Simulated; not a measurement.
# CuLiO2, a composed functional: a self-consistent calculation at fixed positions

Program: an electronic-structure code (development build), plane waves with its own PAW datasets. The cell is a known structure type with other elements put in, then strained and with its atoms displaced. It was generated, and needn't be a real material.

## Input

Lengths are in Å, energies in eV and positions fractional. Keys for the starting density, mixing and convergence are left out.

```yaml
crystal:
  lattice:
    - [1.617735, 2.733611, 0.052819]
    - [-1.664908, 2.760846, 0.010582]
    - [0.081929, -1.774109, 5.05228]
  atoms:
    - { symbol: Cu, position: [0.989891, 0.985427, 0.023798], spin: 1.0 }
    - { symbol: Li, position: [0.439572, 0.432271, 0.487703], spin: 0.0 }
    - { symbol: O, position: [0.11678, 0.103075, 0.322049], spin: 0.0 }
    - { symbol: O, position: [0.890592, 0.855137, 0.667797], spin: 0.0 }
kpoints:
  mp_grid: { grid: [6, 6, 4], shift: [0, 0, 0] }
magnetization:
  spin_polarized: true
scf:
  occupations: { method: fermi_dirac }
hamiltonian:
  pseudopotentials: { kind: paw }
  xc: { preset: r2scan0, exx: 0.328 }
basis:
  ecutwfc: 500
```

## Result

- Free energy: -7965.7284 eV per cell, -1991.4321 eV per atom (its zero depends on the PAW datasets)
- Energy extrapolated to zero smearing: -7965.7284 eV per cell
- Valence electrons: 34
- k-points at the start of the run: 76
- Spin: collinear
- Total spin moment of the cell: about 2.0 μB

Electrons near each atom are the smooth valence density's integral over a sphere (radii in Å: Cu 1.40, Li 1.40, O 0.95). The spheres may overlap, only waves up to 11 Å⁻¹ are summed, and the values aren't ionic charges. The spin moments are the program's own, from other spheres that don't overlap.

| Atom | Electrons | Spin moment, μB |
|---|---|---|
| Cu 1 | 20.19 | 0.53 |
| Li 2 | 4.00 | 0.00 |
| O 3 | 5.89 | 0.45 |
| O 4 | 5.51 | 0.76 |

Long-wave Fourier components of the smooth valence density, as its integral over the cell times exp(-iG·r), in electrons:

| h k l | d, Å | Re | Im |
|---|---|---|---|
| 0 0 1 | 5.071 | 9.27 | -2.97 |
| 0 1 0 | 2.785 | 18.3 | 1.22 |
| 1 0 0 | 2.767 | 18.6 | -0.07 |
| 1 1 -1 | 2.692 | 18.8 | 3.36 |
| 0 1 -1 | 2.669 | 17.3 | 4.23 |
| 1 1 0 | 2.603 | 15.1 | 3.53 |
| 1 0 -1 | 2.596 | 16.6 | 3.44 |
| 0 0 2 | 2.536 | 10.0 | -3.90 |
| 1 0 1 | 2.290 | 7.41 | -0.45 |
| 0 1 1 | 2.263 | 7.27 | -1.04 |
| 1 1 -2 | 2.203 | 6.32 | 6.04 |
| 0 1 -2 | 2.087 | 3.24 | 3.64 |
| 1 1 1 | 2.063 | 5.00 | -1.99 |
| 1 0 -2 | 2.025 | 3.48 | 4.21 |

This state isn't known to be the ground state.
